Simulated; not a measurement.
# Te2Li4Rh, PBE: a self-consistent calculation at fixed positions

Program: an electronic-structure code (development build), plane waves with its own PAW datasets. The cell is a crystal's, with a point defect. It was generated, and needn't be a real material.

## Input

Lengths are in Å, energies in eV and positions fractional. Keys for the starting density, mixing and convergence are left out.

```yaml
crystal:
  lattice:
    - [-3.408005, 0.005544, 3.408806]
    - [3.418361, -0.00315, 3.419162]
    - [-0.008694, 6.789237, 0.002394]
  atoms:
    - { symbol: Te, position: [0.00995, 0.00974, 0.985221] }
    - { symbol: Te, position: [0.539655, 0.459925, 0.504099] }
    - { symbol: Li, position: [0.000176, 0.511285, 0.234073] }
    - { symbol: Li, position: [0.51704, 0.956384, 0.753549] }
    - { symbol: Li, position: [0.993649, 0.513637, 0.803514] }
    - { symbol: Li, position: [0.462389, 0.011332, 0.24605] }
    - { symbol: Rh, position: [0.012932, 0.005895, 0.506598] }
kpoints:
  mp_grid: { grid: [4, 4, 3], shift: [0.5, 0.5, 0.5] }
magnetization:
  spin_polarized: false
scf:
  occupations: { method: fermi_dirac }
  lower_state_search: "off"
hamiltonian:
  pseudopotentials: { kind: paw }
  xc: pbe
basis:
  ecutwfc: 420
```

## Result

- Free energy: -21185.1838 eV per cell, -3026.4548 eV per atom (its zero depends on the PAW datasets)
- Energy extrapolated to zero smearing: -21185.1266 eV per cell
- Valence electrons: 61
- k-points at the start of the run: 24
- Spin: not polarised

Electrons near each atom are the smooth valence density's integral over a sphere (radii in Å: Te 1.40, Li 1.40, Rh 1.40). The spheres may overlap, only waves up to 11 Å⁻¹ are summed, and the values aren't ionic charges.

| Atom | Electrons |
|---|---|
| Te 1 | 14.15 |
| Te 2 | 14.04 |
| Li 3 | 2.53 |
| Li 4 | 2.59 |
| Li 5 | 2.61 |
| Li 6 | 2.56 |
| Rh 7 | 15.89 |

Long-wave Fourier components of the smooth valence density, as its integral over the cell times exp(-iG·r), in electrons:

| h k l | d, Å | Re | Im |
|---|---|---|---|
| 0 0 1 | 6.789 | -14.4 | 2.20 |
| 0 1 0 | 4.835 | 14.5 | -3.67 |
| 1 0 0 | 4.820 | 14.6 | 0.99 |
| 0 1 -1 | 3.941 | 9.46 | 1.36 |
| 0 1 1 | 3.936 | 8.28 | 4.06 |
| 1 0 1 | 3.935 | 9.75 | -1.33 |
| 1 0 -1 | 3.926 | 11.3 | -3.62 |
| 1 1 0 | 3.414 | 24.8 | -3.09 |
| 1 -1 0 | 3.413 | 23.9 | -5.83 |
| 0 0 2 | 3.395 | 25.0 | 1.26 |
| 1 -1 1 | 3.053 | -11.6 | 6.61 |
| 1 1 1 | 3.051 | -11.6 | 1.78 |
| 1 1 -1 | 3.049 | -11.9 | -1.51 |
| 1 -1 -1 | 3.046 | -9.53 | 3.24 |

This state isn't known to be the ground state.
